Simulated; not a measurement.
# Ga3LaPd2, PBE: a self-consistent calculation at fixed positions

Program: an electronic-structure code (development build), plane waves with its own PAW datasets. The cell is strained, with displaced atoms. It was generated, and needn't be a real material.

## Input

Lengths are in Å, energies in eV and positions fractional. Keys for the starting density, mixing and convergence are left out.

```yaml
crystal:
  lattice:
    - [5.334903, 0.012021, -0.048427]
    - [-2.657041, 4.664773, -0.023622]
    - [-0.038036, -0.043385, 4.272704]
  atoms:
    - { symbol: Ga, position: [0.489771, 0.006987, 0.492689] }
    - { symbol: Ga, position: [0.50278, 0.49888, 0.494012] }
    - { symbol: Ga, position: [0.006374, 0.502019, 0.49195] }
    - { symbol: La, position: [0.999277, 0.002386, 0.997483] }
    - { symbol: Pd, position: [0.337318, 0.665487, 0.016632] }
    - { symbol: Pd, position: [0.661754, 0.312298, 0.999923] }
kpoints:
  mp_grid: { grid: [4, 4, 4], shift: [0.0, 0.5, 0.5] }
magnetization:
  spin_polarized: false
scf:
  occupations: { method: fermi_dirac }
  lower_state_search: "off"
hamiltonian:
  pseudopotentials: { kind: paw }
  xc: pbe
basis:
  ecutwfc: 420
```

## Result

- Free energy: -31549.2719 eV per cell, -5258.2120 eV per atom (its zero depends on the PAW datasets)
- Energy extrapolated to zero smearing: -31549.2460 eV per cell
- Valence electrons: 86
- k-points at the start of the run: 32
- Spin: not polarised

Electrons near each atom are the smooth valence density's integral over a sphere (radii in Å: Ga 1.40, La 1.40, Pd 1.40). The spheres may overlap, only waves up to 11 Å⁻¹ are summed, and the values aren't ionic charges.

| Atom | Electrons |
|---|---|
| Ga 1 | 12.28 |
| Ga 2 | 12.24 |
| Ga 3 | 12.24 |
| La 4 | 8.19 |
| Pd 5 | 17.50 |
| Pd 6 | 17.51 |

Long-wave Fourier components of the smooth valence density, as its integral over the cell times exp(-iG·r), in electrons:

| h k l | d, Å | Re | Im |
|---|---|---|---|
| 0 1 0 | 4.670 | -17.2 | -1.45 |
| 1 0 0 | 4.641 | -19.6 | -0.97 |
| 1 -1 0 | 4.624 | -19.7 | 0.03 |
| 0 0 1 | 4.271 | 3.25 | -2.83 |
| 0 1 -1 | 3.184 | 1.87 | -1.65 |
| 1 0 -1 | 3.184 | 2.12 | -0.19 |
| 1 -1 -1 | 3.146 | -0.30 | 0.66 |
| 1 -1 1 | 3.129 | 1.85 | 3.08 |
| 0 1 1 | 3.120 | 3.96 | 0.58 |
| 1 0 1 | 3.103 | -0.21 | 1.87 |
| 1 1 0 | 2.694 | 15.7 | 1.70 |
| 1 -2 0 | 2.684 | 15.6 | -3.93 |
| 2 -1 0 | 2.667 | 15.5 | 1.11 |
| 0 2 0 | 2.335 | 14.6 | -2.38 |

This state isn't known to be the ground state.
